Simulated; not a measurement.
# ErN, r2SCAN: a self-consistent calculation at fixed positions

Program: an electronic-structure code (development build), plane waves with its own PAW datasets. The cell is a known structure type with other elements put in, at an estimated volume. It was generated, and needn't be a real material.

## Input

Lengths are in Å, energies in eV and positions fractional. Keys for the starting density, mixing and convergence are left out.

```yaml
crystal:
  lattice:
    - [0.0, 2.41598321, 2.41598321]
    - [2.41598321, 0.0, 2.41598321]
    - [2.41598321, 2.41598321, 0.0]
  atoms:
    - { symbol: Er, position: [0.0, 0.0, 0.0], spin: 3.0 }
    - { symbol: "N", position: [0.5, 0.5, 0.5] }
kpoints:
  mp_grid: { grid: [6, 6, 6], shift: [0.0, 0.0, 0.0] }
magnetization:
  spin_polarized: true
scf:
  occupations: { method: fermi_dirac, width: 0.0242 }
hamiltonian:
  pseudopotentials: { kind: paw }
  xc: r2scan
basis:
  ecutwfc: 500
```

## Result

- Free energy: -12488.3655 eV per cell, -6244.1828 eV per atom (its zero depends on the PAW datasets)
- Energy extrapolated to zero smearing: -12488.3653 eV per cell
- Valence electrons: 27
- k-points at the start of the run: 112 (the crystal's symmetry wasn't imposed)
- Spin: collinear
- Total spin moment of the cell: about 3.0 μB

Electrons near each atom are the smooth valence density's integral over a sphere (radii in Å: Er 1.40, N 1.02). The spheres may overlap, only waves up to 11 Å⁻¹ are summed, and the values aren't ionic charges. The spin moments are the program's own, from other spheres that don't overlap.

| Atom | Electrons | Spin moment, μB |
|---|---|---|
| Er 1 | 20.00 | 2.97 |
| N 2 | 4.90 | -0.02 |

Long-wave Fourier components of the smooth valence density, as its integral over the cell times exp(-iG·r), in electrons:

| h k l | d, Å | Re | Im |
|---|---|---|---|
| 0 0 1 | 2.790 | 10.4 | 0.00 |
| 0 1 0 | 2.790 | 10.4 | 0.00 |
| 1 0 0 | 2.790 | 10.4 | 0.00 |
| 1 1 1 | 2.790 | 10.4 | 0.00 |
| 0 1 1 | 2.416 | 15.1 | 0.00 |
| 1 0 1 | 2.416 | 15.1 | 0.00 |
| 1 1 0 | 2.416 | 15.1 | 0.00 |
| 0 1 -1 | 1.708 | 9.60 | 0.00 |
| 1 0 -1 | 1.708 | 9.60 | 0.00 |
| 1 1 2 | 1.708 | 9.60 | 0.00 |
| 1 2 1 | 1.708 | 9.59 | 0.00 |
| 1 -1 0 | 1.708 | 9.59 | 0.00 |
| 2 1 1 | 1.708 | 9.59 | 0.00 |
| 0 1 2 | 1.457 | 5.37 | 0.00 |

This state isn't known to be the ground state. An open f shell has many self-consistent states, and a run often ends in a higher one.
